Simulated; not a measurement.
# TiCr3, a composed functional: a self-consistent calculation at fixed positions

Program: an electronic-structure code (development build), plane waves with its own PAW datasets. The cell is a known structure type with other elements put in, at an estimated volume. It was generated, and needn't be a real material.

## Input

Lengths are in Å, energies in eV and positions fractional. Keys for the starting density, mixing and convergence are left out.

```yaml
crystal:
  lattice:
    - [0.0, 3.416281, 0.0]
    - [3.416281, 0.0, 0.0]
    - [1.708141, 1.708141, -3.937424]
  atoms:
    - { symbol: Ti, position: [0.0, 0.0, 0.0] }
    - { symbol: Cr, position: [0.5, 0.5, 0.0] }
    - { symbol: Cr, position: [0.75, 0.25, 0.5] }
    - { symbol: Cr, position: [0.25, 0.75, 0.5] }
kpoints:
  mp_grid: { grid: [6, 6, 5], shift: [0.0, 0.0, 0.5] }
magnetization:
  spin_polarized: false
scf:
  occupations: { method: fermi_dirac }
  lower_state_search: "off"
hamiltonian:
  pseudopotentials: { kind: paw }
  xc:
    exchange: { pbe: { weight: 1.0, kappa: 0.634, mu: 0.1866 } }
    correlation: pbe
basis:
  ecutwfc: 420
```

## Result

- Free energy: -12582.4546 eV per cell, -3145.6137 eV per atom (its zero depends on the PAW datasets)
- Energy extrapolated to zero smearing: -12582.3843 eV per cell
- Valence electrons: 54
- k-points at the start of the run: 55
- Spin: not polarised

Electrons near each atom are the smooth valence density's integral over a sphere (radii in Å: Ti 1.40, Cr 1.40). The spheres may overlap, only waves up to 11 Å⁻¹ are summed, and the values aren't ionic charges.

| Atom | Electrons |
|---|---|
| Ti 1 | 11.79 |
| Cr 2 | 14.14 |
| Cr 3 | 14.10 |
| Cr 4 | 14.10 |

Long-wave Fourier components of the smooth valence density, as its integral over the cell times exp(-iG·r), in electrons:

| h k l | d, Å | Re | Im |
|---|---|---|---|
| 0 0 1 | 3.937 | -2.08 | 0.00 |
| 0 1 0 | 3.134 | -2.08 | 0.00 |
| 0 1 1 | 3.134 | -2.08 | 0.00 |
| 1 0 1 | 3.134 | -2.08 | 0.00 |
| 1 0 0 | 3.134 | -2.08 | 0.00 |
| 1 1 1 | 2.416 | -1.92 | 0.00 |
| 1 -1 0 | 2.416 | -1.91 | 0.00 |
| 0 1 2 | 2.082 | -1.78 | 0.00 |
| 0 1 -1 | 2.082 | -1.78 | 0.00 |
| 1 0 2 | 2.082 | -1.78 | 0.00 |
| 1 0 -1 | 2.082 | -1.78 | 0.00 |
| 1 1 0 | 2.059 | 25.3 | 0.00 |
| 1 1 2 | 2.059 | 25.3 | 0.00 |
| 1 -1 1 | 2.059 | 25.3 | 0.00 |

This state isn't known to be the ground state.
